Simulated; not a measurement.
# Cu4Ca2O6, PBE +U: a self-consistent calculation at fixed positions

Program: an electronic-structure code (development build), plane waves with its own PAW datasets. The cell is a known structure type with other elements put in, then strained and with its atoms displaced. It was generated, and needn't be a real material.

## Input

Lengths are in Å, energies in eV and positions fractional. Keys for the starting density, mixing and convergence are left out.

```yaml
crystal:
  lattice:
    - [9.986367, 0.108076, -0.002788]
    - [0.039512, 3.765668, -0.06088]
    - [-0.000861, -0.051409, 3.230167]
  atoms:
    - { symbol: Cu, position: [0.071223, 0.748224, 0.710049] }
    - { symbol: Cu, position: [0.42717, 0.740611, 0.718774] }
    - { symbol: Cu, position: [0.572587, 0.25763, 0.284918] }
    - { symbol: Cu, position: [0.927145, 0.236719, 0.274117] }
    - { symbol: Ca, position: [0.244494, 0.253862, 0.23682] }
    - { symbol: Ca, position: [0.753243, 0.75194, 0.753425] }
    - { symbol: O, position: [0.060669, 0.250522, 0.751021] }
    - { symbol: O, position: [0.439491, 0.244677, 0.755641] }
    - { symbol: O, position: [0.562747, 0.737309, 0.243997] }
    - { symbol: O, position: [0.936359, 0.757319, 0.239222] }
    - { symbol: O, position: [0.249535, 0.764163, 0.382437] }
    - { symbol: O, position: [0.755737, 0.251491, 0.620119] }
kpoints:
  mp_grid: { grid: [2, 5, 6], shift: [0.0, 0.5, 0.5] }
magnetization:
  spin_polarized: true
scf:
  occupations: { method: fermi_dirac }
hamiltonian:
  pseudopotentials: { kind: paw }
  xc: pbe
  hubbard:
    projectors: all-electron-ortho-atomic
    sites: [{ species: Cu, l: d, u_eff: 1.31 }]
total_charge: 1
basis:
  ecutwfc: 420
```

## Result

- Free energy: -33546.4732 eV per cell, -2795.5394 eV per atom (its zero depends on the PAW datasets)
- Energy extrapolated to zero smearing: -33546.3520 eV per cell
- Valence electrons: 131
- k-points at the start of the run: 30
- Spin: collinear, with every site's spin moment under 0.01 μB

Electrons near each atom are the smooth valence density's integral over a sphere (radii in Å: Cu 1.40, Ca 1.40, O 0.95). The spheres may overlap, only waves up to 11 Å⁻¹ are summed, and the values aren't ionic charges.

| Atom | Electrons |
|---|---|
| Cu 1 | 19.17 |
| Cu 2 | 19.13 |
| Cu 3 | 19.17 |
| Cu 4 | 19.25 |
| Ca 5 | 9.26 |
| Ca 6 | 9.30 |
| O 7 | 5.68 |
| O 8 | 5.67 |
| O 9 | 5.68 |
| O 10 | 5.69 |
| O 11 | 5.74 |
| O 12 | 5.75 |

Long-wave Fourier components of the smooth valence density, as its integral over the cell times exp(-iG·r), in electrons:

| h k l | d, Å | Re | Im |
|---|---|---|---|
| 1 0 0 | 9.985 | 0.79 | 0.32 |
| 2 0 0 | 4.992 | 30.5 | 0.42 |
| 0 1 0 | 3.764 | -0.25 | 0.02 |
| 1 1 0 | 3.547 | 19.5 | 0.24 |
| 1 -1 0 | 3.497 | -13.8 | 0.47 |
| 3 0 0 | 3.328 | -1.31 | 0.27 |
| 0 0 1 | 3.229 | -17.7 | -0.13 |
| 1 0 -1 | 3.072 | -14.0 | 0.46 |
| 1 0 1 | 3.072 | 14.1 | 0.06 |
| 2 1 0 | 3.037 | -1.11 | 1.49 |
| 2 -1 0 | 2.975 | -0.12 | 1.47 |
| 2 0 -1 | 2.711 | 0.03 | 1.03 |
| 2 0 1 | 2.711 | -1.75 | 1.40 |
| 3 1 0 | 2.520 | 39.9 | 2.38 |

This state isn't known to be the ground state.
